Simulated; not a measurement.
# Ca8In3Ge, LDA: a self-consistent calculation at fixed positions

Program: an electronic-structure code (development build), plane waves with its own PAW datasets. The cell is a crystal's, with a point defect. It was generated, and needn't be a real material.

## Input

Lengths are in Å, energies in eV and positions fractional. Keys for the starting density, mixing and convergence are left out.

```yaml
crystal:
  lattice:
    - [7.387626, -0.009612, 0.001812]
    - [-0.007097, 5.45905, 0.009158]
    - [0.002488, 0.017033, 10.085886]
  atoms:
    - { symbol: Ca, position: [0.040812, 0.243546, 0.717378] }
    - { symbol: Ca, position: [0.456907, 0.735137, 0.193349] }
    - { symbol: Ca, position: [0.52356, 0.266296, 0.792648] }
    - { symbol: Ca, position: [0.949374, 0.737521, 0.294003] }
    - { symbol: In, position: [0.231898, 0.224918, 0.387093] }
    - { symbol: Ge, position: [0.262345, 0.757901, 0.879564] }
    - { symbol: In, position: [0.736588, 0.239876, 0.124866] }
    - { symbol: In, position: [0.774855, 0.72925, 0.606025] }
    - { symbol: Ca, position: [0.170078, 0.245866, 0.048856] }
    - { symbol: Ca, position: [0.323229, 0.725906, 0.557092] }
    - { symbol: Ca, position: [0.68105, 0.263065, 0.447476] }
    - { symbol: Ca, position: [0.82038, 0.731916, 0.945447] }
kpoints:
  mp_grid: { grid: [3, 4, 2], shift: [0.0, 0.0, 0.0] }
magnetization:
  spin_polarized: false
scf:
  occupations: { method: fermi_dirac }
  lower_state_search: "off"
hamiltonian:
  pseudopotentials: { kind: paw }
  xc: lda
basis:
  ecutwfc: 420
```

## Result

- Free energy: -34772.4779 eV per cell, -2897.7065 eV per atom (its zero depends on the PAW datasets)
- Energy extrapolated to zero smearing: -34772.3225 eV per cell
- Valence electrons: 133
- k-points at the start of the run: 14
- Spin: not polarised

Electrons near each atom are the smooth valence density's integral over a sphere (radii in Å: Ca 1.40, In 1.40, Ge 1.40). The spheres may overlap, only waves up to 11 Å⁻¹ are summed, and the values aren't ionic charges.

| Atom | Electrons |
|---|---|
| Ca 1 | 8.35 |
| Ca 2 | 8.34 |
| Ca 3 | 8.33 |
| Ca 4 | 8.36 |
| In 5 | 11.44 |
| Ge 6 | 12.69 |
| In 7 | 11.48 |
| In 8 | 11.47 |
| Ca 9 | 8.39 |
| Ca 10 | 8.38 |
| Ca 11 | 8.41 |
| Ca 12 | 8.38 |

Long-wave Fourier components of the smooth valence density, as its integral over the cell times exp(-iG·r), in electrons:

| h k l | d, Å | Re | Im |
|---|---|---|---|
| 0 0 1 | 10.086 | 0.88 | 1.12 |
| 1 0 0 | 7.388 | 1.26 | -1.52 |
| 1 0 1 | 5.961 | 5.52 | -2.36 |
| 1 0 -1 | 5.958 | -2.67 | -2.21 |
| 0 1 0 | 5.459 | -2.84 | 1.49 |
| 0 0 2 | 5.043 | 2.95 | 1.72 |
| 0 1 1 | 4.808 | -8.10 | -0.53 |
| 0 1 -1 | 4.794 | 10.9 | 2.90 |
| 1 -1 0 | 4.396 | 0.40 | -3.26 |
| 1 1 0 | 4.385 | 2.56 | -3.60 |
| 1 0 2 | 4.166 | 20.7 | 2.05 |
| 1 0 -2 | 4.164 | -20.5 | -0.81 |
| 1 -1 -1 | 4.033 | -9.15 | 2.97 |
| 1 -1 1 | 4.026 | -7.51 | 2.33 |

This state isn't known to be the ground state.
